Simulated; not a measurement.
# W2Ba2H2, r2SCAN: a self-consistent calculation at fixed positions

Program: an electronic-structure code (development build), plane waves with its own PAW datasets. The cell is a known structure type with other elements put in, at an estimated volume. It was generated, and needn't be a real material.

## Input

Lengths are in Å, energies in eV and positions fractional. Keys for the starting density, mixing and convergence are left out.

```yaml
crystal:
  lattice:
    - [4.16047297, 0.0, 0.0]
    - [0.0, 4.16047297, 0.0]
    - [0.0, 0.0, 6.78417901]
  atoms:
    - { symbol: W, position: [0.25, 0.25, 0.6556] }
    - { symbol: W, position: [0.75, 0.75, 0.3444] }
    - { symbol: Ba, position: [0.25, 0.25, 0.196] }
    - { symbol: Ba, position: [0.75, 0.75, 0.804] }
    - { symbol: H, position: [0.75, 0.25, 0.0] }
    - { symbol: H, position: [0.25, 0.75, 0.0] }
kpoints:
  mp_grid: { grid: [4, 4, 3], shift: [0.0, 0.0, 0.0] }
magnetization:
  spin_polarized: false
scf:
  occupations: { method: gaussian, width: 0.1862 }
  lower_state_search: "off"
hamiltonian:
  pseudopotentials: { kind: paw }
  xc: r2scan
basis:
  ecutwfc: 500
```

## Result

- Free energy: -32743.6713 eV per cell, -5457.2786 eV per atom (its zero depends on the PAW datasets)
- Energy extrapolated to zero smearing: -32743.6172 eV per cell
- Valence electrons: 50
- k-points at the start of the run: 12
- Spin: not polarised

Electrons near each atom are the smooth valence density's integral over a sphere (radii in Å: W 1.40, Ba 1.40, H 0.66). The spheres may overlap, only waves up to 11 Å⁻¹ are summed, and the values aren't ionic charges.

| Atom | Electrons |
|---|---|
| W 1 | 12.07 |
| W 2 | 12.07 |
| Ba 3 | 7.60 |
| Ba 4 | 7.60 |
| H 5 | 0.64 |
| H 6 | 0.64 |

Long-wave Fourier components of the smooth valence density, as its integral over the cell times exp(-iG·r), in electrons:

| h k l | d, Å | Re | Im |
|---|---|---|---|
| 0 0 1 | 6.784 | -6.44 | 0.00 |
| 0 1 1 | 3.547 | 5.76 | 0.00 |
| 0 1 -1 | 3.547 | -5.76 | 0.00 |
| 1 0 1 | 3.547 | 5.76 | 0.00 |
| 1 0 -1 | 3.547 | -5.76 | 0.00 |
| 0 0 2 | 3.392 | -10.9 | 0.00 |
| 1 1 0 | 2.942 | -19.3 | 0.00 |
| 1 -1 0 | 2.942 | 19.3 | 0.00 |
| 1 1 1 | 2.699 | 6.65 | 0.00 |
| 1 1 -1 | 2.699 | 6.65 | 0.00 |
| 1 -1 1 | 2.699 | -6.65 | 0.00 |
| 1 -1 -1 | 2.699 | -6.65 | 0.00 |
| 0 1 2 | 2.629 | -14.6 | 0.00 |
| 0 1 -2 | 2.629 | 14.6 | 0.00 |

This state isn't known to be the ground state.
